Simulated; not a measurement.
# Ba2Ir2In8, r2SCAN: a self-consistent calculation at fixed positions

Program: an electronic-structure code (development build), plane waves with its own PAW datasets. The cell is strained, with displaced atoms. It was generated, and needn't be a real material.

## Input

Lengths are in Å, energies in eV and positions fractional. Keys for the starting density, mixing and convergence are left out.

```yaml
crystal:
  lattice:
    - [8.620665, -0.120616, -0.10748]
    - [-0.061352, 4.483107, 0.037898]
    - [-0.098331, 0.068164, 7.865283]
  atoms:
    - { symbol: Ba, position: [0.235144, 0.053971, 0.595191] }
    - { symbol: Ba, position: [0.739461, 0.997146, 0.392133] }
    - { symbol: Ir, position: [0.241849, 0.954928, 0.186705] }
    - { symbol: Ir, position: [0.744105, 0.025225, 0.787643] }
    - { symbol: In, position: [0.078656, 0.524508, 0.299083] }
    - { symbol: In, position: [0.429956, 0.550052, 0.299828] }
    - { symbol: In, position: [0.561722, 0.555663, 0.700188] }
    - { symbol: In, position: [0.906132, 0.513131, 0.714933] }
    - { symbol: In, position: [0.261783, 0.500723, 0.926862] }
    - { symbol: In, position: [0.743395, 0.478054, 0.047699] }
    - { symbol: In, position: [0.988895, 0.993922, 0.985689] }
    - { symbol: In, position: [0.491716, 0.033924, 0.992079] }
kpoints:
  mp_grid: { grid: [2, 4, 3], shift: [0.0, 0.0, 0.5] }
magnetization:
  spin_polarized: false
scf:
  occupations: { method: fermi_dirac }
  lower_state_search: "off"
hamiltonian:
  pseudopotentials: { kind: paw }
  xc: r2scan
basis:
  ecutwfc: 500
```

## Result

- Free energy: -80725.3746 eV per cell, -6727.1145 eV per atom (its zero depends on the PAW datasets)
- Energy extrapolated to zero smearing: -80725.2975 eV per cell
- Valence electrons: 158
- k-points at the start of the run: 14
- Spin: not polarised

Electrons near each atom are the smooth valence density's integral over a sphere (radii in Å: Ba 1.40, Ir 1.40, In 1.40). The spheres may overlap, only waves up to 11 Å⁻¹ are summed, and the values aren't ionic charges.

| Atom | Electrons |
|---|---|
| Ba 1 | 7.41 |
| Ba 2 | 7.42 |
| Ir 3 | 16.06 |
| Ir 4 | 16.09 |
| In 5 | 11.55 |
| In 6 | 11.52 |
| In 7 | 11.53 |
| In 8 | 11.57 |
| In 9 | 11.48 |
| In 10 | 11.51 |
| In 11 | 11.56 |
| In 12 | 11.55 |

Long-wave Fourier components of the smooth valence density, as its integral over the cell times exp(-iG·r), in electrons:

| h k l | d, Å | Re | Im |
|---|---|---|---|
| 1 0 0 | 8.616 | -2.37 | 0.67 |
| 0 0 1 | 7.863 | 28.4 | 3.92 |
| 1 0 -1 | 5.880 | 30.7 | 0.20 |
| 1 0 1 | 5.738 | -30.5 | -1.53 |
| 0 1 0 | 4.481 | -1.25 | 5.53 |
| 2 0 0 | 4.308 | -15.0 | 0.41 |
| 1 -1 0 | 4.021 | -3.36 | 1.80 |
| 1 1 0 | 3.932 | 6.94 | -0.63 |
| 0 0 2 | 3.931 | -16.4 | 3.08 |
| 0 1 1 | 3.921 | 17.0 | -2.85 |
| 0 1 -1 | 3.866 | 4.85 | -3.11 |
| 2 0 -1 | 3.818 | -0.76 | 4.58 |
| 2 0 1 | 3.740 | -8.51 | 2.37 |
| 1 -1 -1 | 3.619 | 5.39 | -11.6 |

This state isn't known to be the ground state.
